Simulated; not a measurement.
# Fe2K2S4, PBE: a self-consistent calculation at fixed positions

Program: an electronic-structure code (development build), plane waves with its own PAW datasets. The cell matches entry 1008338 of the Crystallography Open Database, at 1.048 times its volume per atom.

## Input

Lengths are in Å, energies in eV and positions fractional. Keys for the starting density, mixing and convergence are left out.

```yaml
crystal:
  lattice:
    - [3.597581, 5.740183, 0.0]
    - [3.597581, -5.740183, 0.0]
    - [2.158264, 0.0, -5.035618]
  atoms:
    - { symbol: Fe, position: [0.99668, 0.00332, 0.75] }
    - { symbol: Fe, position: [0.00332, 0.99668, 0.25] }
    - { symbol: K, position: [0.3572, 0.6428, 0.75] }
    - { symbol: K, position: [0.6428, 0.3572, 0.25] }
    - { symbol: S, position: [0.3058, 0.0862, 0.8932] }
    - { symbol: S, position: [0.9138, 0.6942, 0.6068] }
    - { symbol: S, position: [0.6942, 0.9138, 0.1068] }
    - { symbol: S, position: [0.0862, 0.3058, 0.3932] }
kpoints:
  mp_grid: { grid: [3, 3, 4], shift: [0.5, 0.5, 0.5] }
magnetization:
  spin_polarized: false
scf:
  occupations: { method: fermi_dirac, width: 0.0134 }
  lower_state_search: "off"
hamiltonian:
  pseudopotentials: { kind: paw }
  xc: pbe
basis:
  ecutwfc: 420
```

## Result

- Free energy: -15649.9589 eV per cell, -1956.2449 eV per atom (its zero depends on the PAW datasets)
- Energy extrapolated to zero smearing: -15649.9561 eV per cell
- Valence electrons: 74
- k-points at the start of the run: 12
- Spin: not polarised

Electrons near each atom are the smooth valence density's integral over a sphere (radii in Å: Fe 1.40, K 1.40, S 1.32). The spheres may overlap, only waves up to 11 Å⁻¹ are summed, and the values aren't ionic charges.

| Atom | Electrons |
|---|---|
| Fe 1 | 15.87 |
| Fe 2 | 15.87 |
| K 3 | 7.81 |
| K 4 | 7.81 |
| S 5 | 5.29 |
| S 6 | 5.29 |
| S 7 | 5.29 |
| S 8 | 5.29 |

Long-wave Fourier components of the smooth valence density, as its integral over the cell times exp(-iG·r), in electrons:

| h k l | d, Å | Re | Im |
|---|---|---|---|
| 1 -1 0 | 5.740 | 29.2 | 0.00 |
| 0 1 0 | 5.731 | 24.6 | 0.00 |
| 1 0 0 | 5.731 | 24.6 | 0.00 |
| 0 1 1 | 4.651 | -4.04 | 0.00 |
| 1 0 1 | 4.651 | 4.04 | 0.00 |
| 1 -1 1 | 3.785 | -3.95 | 0.00 |
| 1 -1 -1 | 3.785 | 3.95 | 0.00 |
| 1 -2 0 | 3.312 | 31.7 | 0.00 |
| 2 -1 0 | 3.312 | 31.7 | 0.00 |
| 1 1 0 | 3.307 | 25.4 | 0.00 |
| 0 1 -1 | 3.269 | 15.2 | 0.00 |
| 1 0 -1 | 3.269 | -15.2 | 0.00 |
| 1 -2 -1 | 3.058 | 1.98 | 0.00 |
| 2 -1 1 | 3.058 | -1.98 | 0.00 |

This state isn't known to be the ground state.
